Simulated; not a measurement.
# SrAg4Si2, PBE: a self-consistent calculation at fixed positions

Program: an electronic-structure code (development build), plane waves with its own PAW datasets. The cell is a known structure type with other elements put in, at an estimated volume. It was generated, and needn't be a real material.

## Input

Lengths are in Å, energies in eV and positions fractional. Keys for the starting density, mixing and convergence are left out.

```yaml
crystal:
  lattice:
    - [4.513093, 0.0, 0.0]
    - [-2.256547, 3.908456, 0.0]
    - [0.0, -2.605634, 7.942945]
  atoms:
    - { symbol: Sr, position: [0.0, 0.0, 0.0] }
    - { symbol: Ag, position: [0.14193, 0.28386, 0.42579] }
    - { symbol: Ag, position: [0.85807, 0.71614, 0.57421] }
    - { symbol: Ag, position: [0.43502, 0.87004, 0.30506] }
    - { symbol: Ag, position: [0.56498, 0.12996, 0.69494] }
    - { symbol: Si, position: [0.25457, 0.50914, 0.76371] }
    - { symbol: Si, position: [0.74543, 0.49086, 0.23629] }
kpoints:
  mp_grid: { grid: [5, 5, 3], shift: [0.0, 0.5, 0.5] }
magnetization:
  spin_polarized: false
scf:
  occupations: { method: fermi_dirac }
  lower_state_search: "off"
hamiltonian:
  pseudopotentials: { kind: paw }
  xc: pbe
basis:
  ecutwfc: 420
```

## Result

- Free energy: -35178.5485 eV per cell, -5025.5069 eV per atom (its zero depends on the PAW datasets)
- Energy extrapolated to zero smearing: -35178.5021 eV per cell
- Valence electrons: 94
- k-points at the start of the run: 24
- Spin: not polarised

Electrons near each atom are the smooth valence density's integral over a sphere (radii in Å: Sr 1.40, Ag 1.40, Si 1.40). The spheres may overlap, only waves up to 11 Å⁻¹ are summed, and the values aren't ionic charges.

| Atom | Electrons |
|---|---|
| Sr 1 | 8.06 |
| Ag 2 | 18.14 |
| Ag 3 | 18.14 |
| Ag 4 | 18.15 |
| Ag 5 | 18.15 |
| Si 6 | 3.16 |
| Si 7 | 3.16 |

Long-wave Fourier components of the smooth valence density, as its integral over the cell times exp(-iG·r), in electrons:

| h k l | d, Å | Re | Im |
|---|---|---|---|
| 0 0 1 | 7.943 | -34.6 | 0.00 |
| 0 0 2 | 3.971 | -2.85 | 0.00 |
| 0 1 -1 | 3.857 | -2.68 | 0.00 |
| 1 0 0 | 3.857 | -2.67 | 0.00 |
| 1 -1 0 | 3.857 | -2.67 | 0.00 |
| 0 1 0 | 3.714 | 15.9 | 0.00 |
| 1 0 -1 | 3.714 | 15.9 | 0.00 |
| 1 -1 1 | 3.714 | 15.9 | 0.00 |
| 0 1 -2 | 3.268 | -18.3 | 0.00 |
| 1 0 1 | 3.268 | -18.4 | 0.00 |
| 1 -1 -1 | 3.268 | -18.4 | 0.00 |
| 0 1 1 | 3.022 | 9.40 | 0.00 |
| 1 0 -2 | 3.022 | 9.41 | 0.00 |
| 1 -1 2 | 3.022 | 9.41 | 0.00 |

This state isn't known to be the ground state.
